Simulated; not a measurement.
# Mn10C4, PBE: a self-consistent calculation at fixed positions

Program: an electronic-structure code (development build), plane waves with its own PAW datasets. The cell is disordered. It was generated, and needn't be a real material.

## Input

Lengths are in Å, energies in eV and positions fractional. Keys for the starting density, mixing and convergence are left out.

```yaml
crystal:
  lattice:
    - [6.065113, -0.182718, -0.418974]
    - [0.587009, 4.436301, 0.170907]
    - [-0.348576, -0.790451, 5.283586]
  atoms:
    - { symbol: Mn, position: [0.382305, 0.581357, 0.09284] }
    - { symbol: Mn, position: [0.217178, 0.634626, 0.472652] }
    - { symbol: Mn, position: [0.686222, 0.782489, 0.356548] }
    - { symbol: Mn, position: [0.003343, 0.914933, 0.772309] }
    - { symbol: Mn, position: [0.576529, 0.304695, 0.412679] }
    - { symbol: Mn, position: [0.345338, 0.070652, 0.980781] }
    - { symbol: Mn, position: [0.988364, 0.052277, 0.299487] }
    - { symbol: Mn, position: [0.630388, 0.724354, 0.830895] }
    - { symbol: Mn, position: [0.918564, 0.409914, 0.65426] }
    - { symbol: Mn, position: [0.722502, 0.225462, 0.96728] }
    - { symbol: C, position: [0.215092, 0.211427, 0.5829] }
    - { symbol: C, position: [0.459359, 0.027528, 0.619907] }
    - { symbol: C, position: [0.936318, 0.600391, 0.085889] }
    - { symbol: C, position: [0.421297, 0.399725, 0.723377] }
kpoints:
  mp_grid: { grid: [3, 4, 4], shift: [0.5, 0.5, 0.5] }
magnetization:
  spin_polarized: false
scf:
  occupations: { method: fermi_dirac }
  lower_state_search: "off"
hamiltonian:
  pseudopotentials: { kind: paw }
  xc: pbe
basis:
  ecutwfc: 420
```

## Result

- Free energy: -39982.1279 eV per cell, -2855.8663 eV per atom (its zero depends on the PAW datasets)
- Energy extrapolated to zero smearing: -39981.8099 eV per cell
- Valence electrons: 166
- k-points at the start of the run: 24
- Spin: not polarised

Electrons near each atom are the smooth valence density's integral over a sphere (radii in Å: Mn 1.40, C 1.06). The spheres may overlap, only waves up to 11 Å⁻¹ are summed, and the values aren't ionic charges.

| Atom | Electrons |
|---|---|
| Mn 1 | 15.24 |
| Mn 2 | 15.12 |
| Mn 3 | 14.97 |
| Mn 4 | 15.05 |
| Mn 5 | 15.43 |
| Mn 6 | 15.14 |
| Mn 7 | 14.99 |
| Mn 8 | 15.57 |
| Mn 9 | 15.34 |
| Mn 10 | 15.17 |
| C 11 | 4.15 |
| C 12 | 4.10 |
| C 13 | 3.48 |
| C 14 | 4.21 |

Long-wave Fourier components of the smooth valence density, as its integral over the cell times exp(-iG·r), in electrons:

| h k l | d, Å | Re | Im |
|---|---|---|---|
| 1 0 0 | 6.010 | -7.31 | 11.3 |
| 0 0 1 | 5.279 | -1.64 | 5.85 |
| 0 1 0 | 4.431 | 1.14 | 2.74 |
| 1 0 -1 | 4.222 | -10.8 | -9.40 |
| 1 0 1 | 3.752 | -17.8 | 8.58 |
| 1 1 0 | 3.720 | 18.6 | 0.41 |
| 0 1 -1 | 3.586 | 11.3 | -1.92 |
| 1 -1 0 | 3.431 | 7.96 | 1.92 |
| 1 1 -1 | 3.304 | -9.20 | 3.45 |
| 0 1 1 | 3.230 | 11.5 | -2.82 |
| 2 0 0 | 3.005 | 4.86 | -0.38 |
| 1 -1 1 | 2.896 | 12.6 | -9.70 |
| 1 -1 -1 | 2.858 | -7.97 | 4.82 |
| 1 1 1 | 2.833 | 12.5 | -20.8 |

This state isn't known to be the ground state.
